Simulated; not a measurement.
# Pr2Pb6, PBE: a self-consistent calculation at fixed positions

Program: an electronic-structure code (development build), plane waves with its own PAW datasets. The cell matches entry 1522503 of the Crystallography Open Database, at 0.993 times its volume per atom.

## Input

Lengths are in Å, energies in eV and positions fractional. Keys for the starting density, mixing and convergence are left out.

```yaml
crystal:
  lattice:
    - [4.84849496, 0.0, 0.0]
    - [0.0, 9.69698993, 0.0]
    - [0.0, 0.0, 4.84849496]
  atoms:
    - { symbol: Pr, position: [0.0, 0.0, 0.0], spin: 2.0 }
    - { symbol: Pr, position: [0.0, 0.5, 0.0], spin: -2.0 }
    - { symbol: Pb, position: [0.0, 0.25, 0.5] }
    - { symbol: Pb, position: [0.0, 0.75, 0.5] }
    - { symbol: Pb, position: [0.5, 0.0, 0.5] }
    - { symbol: Pb, position: [0.5, 0.5, 0.5] }
    - { symbol: Pb, position: [0.5, 0.25, 0.0] }
    - { symbol: Pb, position: [0.5, 0.75, 0.0] }
kpoints:
  mp_grid: { grid: [4, 2, 4], shift: [0.0, 0.0, 0.0] }
magnetization:
  spin_polarized: true
scf:
  occupations: { method: fermi_dirac, width: 0.0105 }
hamiltonian:
  pseudopotentials: { kind: paw }
  xc: pbe
basis:
  ecutwfc: 420
```

## Result

- Free energy: -85310.6330 eV per cell, -10663.8291 eV per atom (its zero depends on the PAW datasets)
- Energy extrapolated to zero smearing: -85310.6321 eV per cell
- Valence electrons: 110
- k-points at the start of the run: 20 (the crystal's symmetry wasn't imposed)
- Spin: collinear
- Total spin moment of the cell: about 0.0 μB

Electrons near each atom are the smooth valence density's integral over a sphere (radii in Å: Pr 1.40, Pb 1.40). The spheres may overlap, only waves up to 11 Å⁻¹ are summed, and the values aren't ionic charges. The spin moments are the program's own, from other spheres that don't overlap.

| Atom | Electrons | Spin moment, μB |
|---|---|---|
| Pr 1 | 10.47 | 2.32 |
| Pr 2 | 10.47 | -2.32 |
| Pb 3 | 12.07 | 0.00 |
| Pb 4 | 12.07 | 0.00 |
| Pb 5 | 12.07 | 0.02 |
| Pb 6 | 12.07 | -0.02 |
| Pb 7 | 12.07 | 0.00 |
| Pb 8 | 12.07 | 0.00 |

Long-wave Fourier components of the smooth valence density, as its integral over the cell times exp(-iG·r), in electrons:

| h k l | d, Å | Re | Im |
|---|---|---|---|
| 0 2 0 | 4.848 | -3.26 | 0.00 |
| 0 0 1 | 4.848 | -3.24 | 0.00 |
| 1 0 0 | 4.848 | -3.25 | 0.00 |
| 0 2 1 | 3.428 | -3.78 | 0.00 |
| 0 2 -1 | 3.428 | -3.78 | 0.00 |
| 1 2 0 | 3.428 | -3.79 | 0.00 |
| 1 -2 0 | 3.428 | -3.79 | 0.00 |
| 1 0 1 | 3.428 | -3.80 | 0.00 |
| 1 0 -1 | 3.428 | -3.80 | 0.00 |
| 1 2 1 | 2.799 | 51.6 | 0.00 |
| 1 2 -1 | 2.799 | 51.6 | 0.00 |
| 1 -2 1 | 2.799 | 51.6 | 0.00 |
| 1 -2 -1 | 2.799 | 51.6 | 0.00 |
| 0 4 0 | 2.424 | 42.4 | 0.00 |

This state isn't known to be the ground state. An open f shell has many self-consistent states, and a run often ends in a higher one.
